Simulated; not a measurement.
# P4W2, HSE06: a self-consistent calculation at fixed positions

Program: an electronic-structure code (development build), plane waves with its own PAW datasets. The cell matches entry 1537273 of the Crystallography Open Database, at 0.993 times its volume per atom.

## Input

Lengths are in Å, energies in eV and positions fractional. Keys for the starting density, mixing and convergence are left out.

```yaml
crystal:
  lattice:
    - [3.157242, 0.0, 0.0]
    - [1.578621, -5.566448, 0.0]
    - [0.0, 0.0, -4.961166]
  atoms:
    - { symbol: P, position: [0.4299, 0.1402, 0.8833] }
    - { symbol: P, position: [0.5701, 0.8598, 0.3833] }
    - { symbol: P, position: [0.298, 0.404, 0.1997] }
    - { symbol: P, position: [0.702, 0.596, 0.6997] }
    - { symbol: W, position: [0.09314, 0.81372, 0.0] }
    - { symbol: W, position: [0.90686, 0.18628, 0.5] }
kpoints:
  mp_grid: { grid: [4, 2, 3], shift: [0, 0, 0] }
magnetization:
  spin_polarized: false
scf:
  occupations: { method: fermi_dirac }
hamiltonian:
  pseudopotentials: { kind: paw }
  xc: hse06
basis:
  ecutwfc: 420
```

## Result

The hybrid ran on the mesh above. Its free energy and density were then corrected to a 6×3×4 mesh, by adding the change that a PBE run showed between the two meshes.

- Free energy: -23798.7312 eV per cell, -3966.4552 eV per atom (its zero depends on the PAW datasets)
- Valence electrons: 48
- k-points at the start of the run: 12
- Spin: not polarised

Electrons near each atom are the smooth valence density's integral over a sphere (radii in Å: P 1.39, W 1.40). The spheres may overlap, only waves up to 11 Å⁻¹ are summed, and the values aren't ionic charges.

| Atom | Electrons |
|---|---|
| P 1 | 5.19 |
| P 2 | 5.19 |
| P 3 | 4.99 |
| P 4 | 4.99 |
| W 5 | 12.77 |
| W 6 | 12.77 |

Long-wave Fourier components of the smooth valence density, as its integral over the cell times exp(-iG·r), in electrons:

| h k l | d, Å | Re | Im |
|---|---|---|---|
| 0 1 0 | 5.566 | 7.49 | 0.00 |
| 0 1 1 | 3.704 | -0.16 | 12.8 |
| 0 1 -1 | 3.704 | 0.16 | 12.8 |
| 1 0 0 | 3.038 | 8.18 | 0.00 |
| 1 1 0 | 3.038 | 8.17 | 0.00 |
| 0 2 0 | 2.783 | -8.82 | 0.00 |
| 1 0 1 | 2.591 | -1.46 | -8.26 |
| 1 0 -1 | 2.591 | 1.46 | -8.26 |
| 1 1 1 | 2.591 | 1.46 | 8.26 |
| 1 1 -1 | 2.591 | -1.46 | 8.26 |
| 0 0 2 | 2.481 | 9.84 | 0.79 |
| 0 2 1 | 2.427 | 3.01 | 6.91 |
| 0 2 -1 | 2.427 | -3.01 | 6.91 |
| 1 2 0 | 2.405 | -1.00 | 0.00 |

This state isn't known to be the ground state.
